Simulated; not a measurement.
# Cu4S8Y4, a composed functional: a self-consistent calculation at fixed positions

Program: an electronic-structure code (development build), plane waves with its own PAW datasets. The cell is strained, with displaced atoms. It was generated, and needn't be a real material.

## Input

Lengths are in Å, energies in eV and positions fractional. Keys for the starting density, mixing and convergence are left out.

```yaml
crystal:
  lattice:
    - [13.334875, -0.271299, 0.201799]
    - [-0.080287, 3.919758, 0.066837]
    - [0.094364, 0.105611, 6.268765]
  atoms:
    - { symbol: Cu, position: [0.445687, 0.255836, 0.394455] }
    - { symbol: Cu, position: [0.054673, 0.751571, 0.899165] }
    - { symbol: Cu, position: [0.946756, 0.248375, 0.111959] }
    - { symbol: Cu, position: [0.556552, 0.750253, 0.608688] }
    - { symbol: S, position: [0.461394, 0.244383, 0.752964] }
    - { symbol: S, position: [0.041299, 0.750114, 0.258902] }
    - { symbol: S, position: [0.961805, 0.242203, 0.744832] }
    - { symbol: S, position: [0.534444, 0.75814, 0.230649] }
    - { symbol: "Y", position: [0.132746, 0.243088, 0.496411] }
    - { symbol: "Y", position: [0.368796, 0.749605, 0.989156] }
    - { symbol: "Y", position: [0.632282, 0.250071, 0.016051] }
    - { symbol: "Y", position: [0.865844, 0.750467, 0.51517] }
    - { symbol: S, position: [0.29478, 0.258347, 0.232651] }
    - { symbol: S, position: [0.208358, 0.750425, 0.74035] }
    - { symbol: S, position: [0.79463, 0.249073, 0.273227] }
    - { symbol: S, position: [0.708079, 0.749359, 0.769228] }
kpoints:
  mp_grid: { grid: [2, 5, 3], shift: [0.0, 0.5, 0.0] }
magnetization:
  spin_polarized: false
scf:
  occupations: { method: cold, width: 0.0375 }
  lower_state_search: "off"
hamiltonian:
  pseudopotentials: { kind: paw }
  xc: { exchange: { rpbe: 0.49, b88: 0.51 }, correlation: pbe }
basis:
  ecutwfc: 420
```

## Result

- Free energy: -49230.3962 eV per cell, -3076.8998 eV per atom (its zero depends on the PAW datasets)
- Energy extrapolated to zero smearing: -49230.3962 eV per cell
- Valence electrons: 168
- k-points at the start of the run: 16
- Spin: not polarised

Electrons near each atom are the smooth valence density's integral over a sphere (radii in Å: Cu 1.40, S 1.32, Y 1.40). The spheres may overlap, only waves up to 11 Å⁻¹ are summed, and the values aren't ionic charges.

| Atom | Electrons |
|---|---|
| Cu 1 | 18.63 |
| Cu 2 | 18.66 |
| Cu 3 | 18.64 |
| Cu 4 | 18.53 |
| S 5 | 5.53 |
| S 6 | 5.51 |
| S 7 | 5.51 |
| S 8 | 5.54 |
| Y 9 | 8.88 |
| Y 10 | 8.93 |
| Y 11 | 8.89 |
| Y 12 | 8.90 |
| S 13 | 5.51 |
| S 14 | 5.48 |
| S 15 | 5.49 |
| S 16 | 5.51 |

Long-wave Fourier components of the smooth valence density, as its integral over the cell times exp(-iG·r), in electrons:

| h k l | d, Å | Re | Im |
|---|---|---|---|
| 1 0 0 | 13.322 | -0.10 | -0.07 |
| 2 0 0 | 6.661 | 52.1 | -0.23 |
| 0 0 1 | 6.264 | 0.44 | -0.26 |
| 1 0 1 | 5.738 | 26.9 | -1.21 |
| 1 0 -1 | 5.601 | 27.2 | -0.17 |
| 2 0 1 | 4.636 | 26.2 | -1.80 |
| 2 0 -1 | 4.494 | -24.4 | 0.28 |
| 3 0 0 | 4.441 | 0.20 | -0.58 |
| 0 1 0 | 3.916 | 0.42 | 0.05 |
| 1 -1 0 | 3.800 | 1.20 | 0.36 |
| 1 1 0 | 3.715 | 0.74 | 0.15 |
| 3 0 1 | 3.677 | 45.6 | -1.10 |
| 3 0 -1 | 3.570 | 45.8 | 0.33 |
| 2 -1 0 | 3.439 | -27.6 | -0.07 |

This state isn't known to be the ground state.
